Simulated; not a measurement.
# BiAgCs2Br6, PBE: a self-consistent calculation at fixed positions

Program: an electronic-structure code (development build), plane waves with its own PAW datasets. The cell is strained, with displaced atoms. It was generated, and needn't be a real material.

## Input

Lengths are in Å, energies in eV and positions fractional. Keys for the starting density, mixing and convergence are left out.

```yaml
crystal:
  lattice:
    - [0.000784, 5.480027, 5.391913]
    - [5.463981, -0.003435, 5.396132]
    - [5.435637, 5.455902, 0.024909]
  atoms:
    - { symbol: Bi, position: [0.990389, 0.017838, 0.999929] }
    - { symbol: Ag, position: [0.507829, 0.502908, 0.487708] }
    - { symbol: Cs, position: [0.221609, 0.263151, 0.280518] }
    - { symbol: Cs, position: [0.745782, 0.756947, 0.76035] }
    - { symbol: Br, position: [0.265204, 0.725988, 0.253393] }
    - { symbol: Br, position: [0.259189, 0.737176, 0.749464] }
    - { symbol: Br, position: [0.745851, 0.265125, 0.741849] }
    - { symbol: Br, position: [0.763602, 0.235011, 0.242745] }
    - { symbol: Br, position: [0.247297, 0.260616, 0.760926] }
    - { symbol: Br, position: [0.727324, 0.747953, 0.271131] }
kpoints:
  mp_grid: { grid: [3, 3, 3], shift: [0.5, 0.5, 0.0] }
magnetization:
  spin_polarized: false
scf:
  occupations: { method: fermi_dirac, width: 0.0862 }
  lower_state_search: "off"
hamiltonian:
  pseudopotentials: { kind: paw }
  xc: pbe
basis:
  ecutwfc: 420
```

## Result

- Free energy: -48037.9071 eV per cell, -4803.7907 eV per atom (its zero depends on the PAW datasets)
- Energy extrapolated to zero smearing: -48037.9070 eV per cell
- Valence electrons: 94
- k-points at the start of the run: 14
- Spin: not polarised

Electrons near each atom are the smooth valence density's integral over a sphere (radii in Å: Bi 1.40, Ag 1.40, Cs 1.40, Br 1.40). The spheres may overlap, only waves up to 11 Å⁻¹ are summed, and the values aren't ionic charges.

| Atom | Electrons |
|---|---|
| Bi 1 | 12.77 |
| Ag 2 | 18.10 |
| Cs 3 | 6.69 |
| Cs 4 | 6.68 |
| Br 5 | 6.13 |
| Br 6 | 6.12 |
| Br 7 | 6.14 |
| Br 8 | 6.21 |
| Br 9 | 6.14 |
| Br 10 | 6.17 |

Long-wave Fourier components of the smooth valence density, as its integral over the cell times exp(-iG·r), in electrons:

| h k l | d, Å | Re | Im |
|---|---|---|---|
| 0 1 0 | 6.287 | -6.74 | -0.93 |
| 1 1 1 | 6.282 | -4.86 | -0.67 |
| 1 0 0 | 6.281 | -4.85 | 1.55 |
| 0 0 1 | 6.244 | -5.93 | -1.14 |
| 1 0 1 | 5.470 | 26.8 | 0.98 |
| 0 1 1 | 5.449 | 26.9 | -0.11 |
| 1 1 0 | 5.381 | 26.8 | -2.67 |
| 1 -1 0 | 3.870 | 24.8 | 5.41 |
| 1 1 2 | 3.851 | 24.5 | -3.08 |
| 2 1 1 | 3.843 | 24.9 | -0.66 |
| 1 2 1 | 3.839 | 24.6 | -3.18 |
| 0 1 -1 | 3.829 | 24.8 | -2.11 |
| 1 0 -1 | 3.819 | 24.5 | -0.36 |
| 2 0 1 | 3.299 | -5.06 | 1.18 |

This state isn't known to be the ground state.
